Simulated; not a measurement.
# IAs4C6K, PBE: a self-consistent calculation at fixed positions

Program: an electronic-structure code (development build), plane waves with its own PAW datasets. The cell is a known structure type with other elements put in, then strained and with its atoms displaced. It was generated, and needn't be a real material.

## Input

Lengths are in Å, energies in eV and positions fractional. Keys for the starting density, mixing and convergence are left out.

```yaml
crystal:
  lattice:
    - [2.47202, 4.344901, -0.016641]
    - [-2.667514, 4.457769, -0.079189]
    - [0.108681, -0.096135, 9.095424]
  atoms:
    - { symbol: I, position: [0.999013, 0.01404, 0.003943] }
    - { symbol: As, position: [0.337779, 0.286582, 0.205671] }
    - { symbol: As, position: [0.700353, 0.642284, 0.202776] }
    - { symbol: As, position: [0.329332, 0.316918, 0.786018] }
    - { symbol: As, position: [0.651053, 0.682842, 0.790856] }
    - { symbol: C, position: [0.491095, 0.524028, 0.321424] }
    - { symbol: C, position: [0.492715, 0.01518, 0.303915] }
    - { symbol: C, position: [0.014872, 0.494246, 0.338453] }
    - { symbol: C, position: [0.001006, 0.459574, 0.678977] }
    - { symbol: C, position: [0.494654, 0.014013, 0.686313] }
    - { symbol: C, position: [0.524875, 0.495747, 0.666675] }
    - { symbol: K, position: [0.044528, 0.986697, 0.51652] }
kpoints:
  mp_grid: { grid: [4, 4, 2], shift: [0.0, 0.5, 0.5] }
magnetization:
  spin_polarized: false
scf:
  occupations: { method: fermi_dirac }
  lower_state_search: "off"
hamiltonian:
  pseudopotentials: { kind: paw }
  xc: pbe
basis:
  ecutwfc: 420
```

## Result

- Free energy: -29953.6019 eV per cell, -2496.1335 eV per atom (its zero depends on the PAW datasets)
- Energy extrapolated to zero smearing: -29953.4916 eV per cell
- Valence electrons: 110
- k-points at the start of the run: 16
- Spin: not polarised

Electrons near each atom are the smooth valence density's integral over a sphere (radii in Å: I 1.40, As 1.40, C 1.06, K 1.40). The spheres may overlap, only waves up to 11 Å⁻¹ are summed, and the values aren't ionic charges.

| Atom | Electrons |
|---|---|
| I 1 | 15.06 |
| As 2 | 15.41 |
| As 3 | 14.95 |
| As 4 | 15.42 |
| As 5 | 15.19 |
| C 6 | 3.60 |
| C 7 | 4.28 |
| C 8 | 3.71 |
| C 9 | 3.90 |
| C 10 | 4.19 |
| C 11 | 3.70 |
| K 12 | 7.90 |

Long-wave Fourier components of the smooth valence density, as its integral over the cell times exp(-iG·r), in electrons:

| h k l | d, Å | Re | Im |
|---|---|---|---|
| 0 0 1 | 9.092 | 12.5 | 0.79 |
| 0 0 2 | 4.546 | -33.7 | -4.20 |
| 0 1 0 | 4.521 | -6.75 | -4.04 |
| 1 1 0 | 4.397 | -15.4 | -5.68 |
| 1 0 0 | 4.352 | -9.73 | -1.56 |
| 0 1 -1 | 4.100 | 5.69 | -1.89 |
| 0 1 1 | 3.999 | 3.23 | -0.81 |
| 1 1 -1 | 3.991 | 0.99 | -2.17 |
| 1 0 1 | 3.940 | 4.00 | 0.49 |
| 1 1 1 | 3.927 | 1.52 | 1.21 |
| 1 0 -1 | 3.911 | 1.52 | 4.47 |
| 0 1 -2 | 3.257 | 34.7 | 3.27 |
| 1 1 -2 | 3.194 | 41.6 | 0.02 |
| 1 0 2 | 3.159 | 37.2 | -2.39 |

This state isn't known to be the ground state.
